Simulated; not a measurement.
# Ba2NaReO6, r2SCAN: a self-consistent calculation at fixed positions

Program: an electronic-structure code (development build), plane waves with its own PAW datasets. The cell is a crystal's, with a point defect. It was generated, and needn't be a real material.

## Input

Lengths are in Å, energies in eV and positions fractional. Keys for the starting density, mixing and convergence are left out.

```yaml
crystal:
  lattice:
    - [-0.044919, 4.121143, 4.113047]
    - [4.004254, 0.005004, 4.063124]
    - [4.087885, 4.154851, -0.078628]
  atoms:
    - { symbol: Ba, position: [0.494349, 0.496971, 0.506021] }
    - { symbol: Ba, position: [0.246939, 0.253034, 0.254692] }
    - { symbol: Na, position: [0.748613, 0.742789, 0.752235] }
    - { symbol: Re, position: [0.984978, 0.998757, 0.003706] }
    - { symbol: O, position: [0.77919, 0.22359, 0.240564] }
    - { symbol: O, position: [0.203757, 0.797443, 0.230838] }
    - { symbol: O, position: [0.227888, 0.763985, 0.794945] }
    - { symbol: O, position: [0.77165, 0.221153, 0.780194] }
    - { symbol: O, position: [0.231258, 0.220814, 0.778068] }
    - { symbol: O, position: [0.781404, 0.774149, 0.22052] }
kpoints:
  mp_grid: { grid: [4, 4, 4], shift: [0.0, 0.5, 0.0] }
magnetization:
  spin_polarized: false
scf:
  occupations: { method: fermi_dirac }
  lower_state_search: "off"
hamiltonian:
  pseudopotentials: { kind: paw }
  xc: r2scan
basis:
  ecutwfc: 500
```

## Result

- Free energy: -27714.2575 eV per cell, -2771.4257 eV per atom (its zero depends on the PAW datasets)
- Energy extrapolated to zero smearing: -27714.2574 eV per cell
- Valence electrons: 80
- k-points at the start of the run: 32
- Spin: not polarised

Electrons near each atom are the smooth valence density's integral over a sphere (radii in Å: Ba 1.40, Na 1.40, Re 1.40, O 0.95). The spheres may overlap, only waves up to 11 Å⁻¹ are summed, and the values aren't ionic charges.

| Atom | Electrons |
|---|---|
| Ba 1 | 7.96 |
| Ba 2 | 7.36 |
| Na 3 | 8.13 |
| Re 4 | 15.56 |
| O 5 | 5.84 |
| O 6 | 5.84 |
| O 7 | 5.86 |
| O 8 | 5.86 |
| O 9 | 5.80 |
| O 10 | 5.89 |

Long-wave Fourier components of the smooth valence density, as the integral over the cell of the density times exp(-iG·r), in electrons:

| h k l | d, Å | Re | Im |
|---|---|---|---|
| 0 0 1 | 4.822 | 10.2 | 1.16 |
| 1 0 0 | 4.769 | 10.5 | 2.27 |
| 1 1 1 | 4.700 | 9.62 | -1.11 |
| 0 1 0 | 4.691 | 10.1 | 1.39 |
| 1 0 1 | 4.135 | 14.3 | -1.40 |
| 1 1 0 | 4.126 | 14.2 | 1.55 |
| 0 1 1 | 4.067 | 14.0 | -0.28 |
| 1 0 -1 | 2.943 | 12.9 | 2.09 |
| 0 1 -1 | 2.931 | 13.0 | 2.29 |
| 1 1 2 | 2.913 | 12.8 | 2.39 |
| 2 1 1 | 2.911 | 12.6 | 0.72 |
| 1 -1 0 | 2.886 | 13.0 | -0.45 |
| 1 2 1 | 2.852 | 12.1 | 1.00 |
| 1 1 -1 | 2.514 | 2.85 | 4.87 |

This state isn't known to be the ground state.
